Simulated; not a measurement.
# Au4Rb4Se4, a composed functional: a self-consistent calculation at fixed positions

Program: an electronic-structure code (development build), plane waves with its own PAW datasets. The cell is a slab in vacuum. It was generated, and needn't be a real material.

## Input

Lengths are in Å, energies in eV and positions fractional. Keys for the starting density, mixing and convergence are left out.

```yaml
crystal:
  lattice:
    - [8.118118, 0.0, 0.0]
    - [-4.208768, -7.558831, 0.0]
    - [0.0, 0.0, 14.865398]
  atoms:
    - { symbol: Au, position: [0.84576, 0.094949, 0.075232] }
    - { symbol: Au, position: [0.393252, 0.274276, 0.275801] }
    - { symbol: Au, position: [0.614264, 0.654882, 0.168251] }
    - { symbol: Au, position: [0.21821, 0.881447, 0.378118] }
    - { symbol: Rb, position: [0.103642, 0.865343, 0.127238] }
    - { symbol: Rb, position: [0.708599, 0.064539, 0.331344] }
    - { symbol: Rb, position: [0.595307, 0.300285, 0.048688] }
    - { symbol: Rb, position: [0.163975, 0.468597, 0.222002] }
    - { symbol: Se, position: [0.55686, 0.89811, 0.128936] }
    - { symbol: Se, position: [0.114048, 0.066103, 0.339216] }
    - { symbol: Se, position: [0.175201, 0.289855, 0.022303] }
    - { symbol: Se, position: [0.73802, 0.464758, 0.228425] }
kpoints:
  mp_grid: { grid: [3, 3, 1], shift: [0.0, 0.0, 0.0] }
magnetization:
  spin_polarized: false
scf:
  occupations: { method: fermi_dirac }
  lower_state_search: "off"
hamiltonian:
  pseudopotentials: { kind: paw }
  xc: { exchange: pbe, correlation: lyp }
basis:
  ecutwfc: 420
```

## Result

- Free energy: -87489.0217 eV per cell, -7290.7518 eV per atom (its zero depends on the PAW datasets)
- Energy extrapolated to zero smearing: -87488.9315 eV per cell
- Valence electrons: 176
- k-points at the start of the run: 5
- Spin: not polarised

Electrons near each atom are the smooth valence density's integral over a sphere (radii in Å: Au 1.40, Rb 1.40, Se 1.40). The spheres may overlap, only waves up to 11 Å⁻¹ are summed, and the values aren't ionic charges.

| Atom | Electrons |
|---|---|
| Au 1 | 17.97 |
| Au 2 | 17.92 |
| Au 3 | 17.88 |
| Au 4 | 17.88 |
| Rb 5 | 7.44 |
| Rb 6 | 7.44 |
| Rb 7 | 7.48 |
| Rb 8 | 7.47 |
| Se 9 | 15.29 |
| Se 10 | 15.41 |
| Se 11 | 14.91 |
| Se 12 | 15.10 |

Long-wave Fourier components of the smooth valence density, as the integral over the cell of the density times exp(-iG·r), in electrons:

| h k l | d, Å | Re | Im |
|---|---|---|---|
| 0 0 1 | 14.865 | 41.1 | -123 |
| 0 1 0 | 7.559 | 24.4 | -21.9 |
| 0 0 2 | 7.433 | -27.0 | -23.9 |
| 1 -1 0 | 7.211 | 27.3 | -3.34 |
| 1 0 0 | 7.093 | -8.75 | -4.74 |
| 0 1 1 | 6.738 | -15.3 | -25.4 |
| 0 1 -1 | 6.738 | -1.98 | -3.45 |
| 1 -1 1 | 6.488 | -3.09 | 15.6 |
| 1 -1 -1 | 6.488 | 24.0 | 54.7 |
| 1 0 1 | 6.401 | -6.46 | 39.5 |
| 1 0 -1 | 6.401 | -7.58 | 11.5 |
| 0 1 2 | 5.300 | 30.1 | 9.54 |
| 0 1 -2 | 5.300 | 9.96 | -24.7 |
| 1 -1 2 | 5.176 | 25.4 | 24.2 |

This state isn't known to be the ground state.
